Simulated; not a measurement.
# Ge6As2, BLYP: a self-consistent calculation at fixed positions

Program: an electronic-structure code (development build), plane waves with its own PAW datasets. The cell is a known structure type with other elements put in, then strained and with its atoms displaced. It was generated, and needn't be a real material.

## Input

Lengths are in Å, energies in eV and positions fractional. Keys for the starting density, mixing and convergence are left out.

```yaml
crystal:
  lattice:
    - [5.524307, 0.003482, 0.002685]
    - [0.002818, 4.477994, 0.001146]
    - [0.002367, 0.001248, 4.861597]
  atoms:
    - { symbol: Ge, position: [0.016067, 0.499359, 0.693816] }
    - { symbol: Ge, position: [0.506319, 0.017501, 0.329282] }
    - { symbol: As, position: [0.013701, 0.002295, 0.329596] }
    - { symbol: As, position: [0.506078, 0.495649, 0.675389] }
    - { symbol: Ge, position: [0.244942, 0.00163, 0.831095] }
    - { symbol: Ge, position: [0.755025, 0.987884, 0.834901] }
    - { symbol: Ge, position: [0.765628, 0.496639, 0.166378] }
    - { symbol: Ge, position: [0.248006, 0.501192, 0.164498] }
kpoints:
  mp_grid: { grid: [3, 4, 4], shift: [0.0, 0.5, 0.0] }
magnetization:
  spin_polarized: false
scf:
  occupations: { method: methfessel_paxton, width: 0.0568 }
  lower_state_search: "off"
hamiltonian:
  pseudopotentials: { kind: paw }
  xc: blyp
basis:
  ecutwfc: 420
```

## Result

- Free energy: -35555.3707 eV per cell, -4444.4213 eV per atom (its zero depends on the PAW datasets)
- Energy extrapolated to zero smearing: -35555.3702 eV per cell
- Valence electrons: 114
- k-points at the start of the run: 24
- Spin: not polarised

Electrons near each atom are the smooth valence density's integral over a sphere (radii in Å: Ge 1.40, As 1.40). The spheres may overlap, only waves up to 11 Å⁻¹ are summed, and the values aren't ionic charges.

| Atom | Electrons |
|---|---|
| Ge 1 | 13.17 |
| Ge 2 | 13.05 |
| As 3 | 14.26 |
| As 4 | 14.22 |
| Ge 5 | 13.17 |
| Ge 6 | 13.11 |
| Ge 7 | 13.13 |
| Ge 8 | 13.16 |

Long-wave Fourier components of the smooth valence density, as its integral over the cell times exp(-iG·r), in electrons:

| h k l | d, Å | Re | Im |
|---|---|---|---|
| 1 0 0 | 5.524 | 2.04 | -1.44 |
| 0 0 1 | 4.862 | 2.32 | 1.01 |
| 0 1 0 | 4.478 | -0.10 | -1.22 |
| 1 0 1 | 3.651 | 2.35 | -0.40 |
| 1 0 -1 | 3.648 | 1.75 | 1.46 |
| 1 1 0 | 3.481 | 0.08 | 1.37 |
| 1 -1 0 | 3.477 | 1.21 | -1.12 |
| 0 1 1 | 3.295 | -3.31 | -1.07 |
| 0 1 -1 | 3.293 | -0.29 | 3.11 |
| 1 1 1 | 2.832 | -2.17 | -0.12 |
| 1 1 -1 | 2.829 | -1.58 | -0.20 |
| 1 -1 1 | 2.828 | -2.68 | 2.83 |
| 1 -1 -1 | 2.828 | 0.09 | -1.04 |
| 2 0 0 | 2.762 | 0.46 | -3.38 |

This state isn't known to be the ground state.
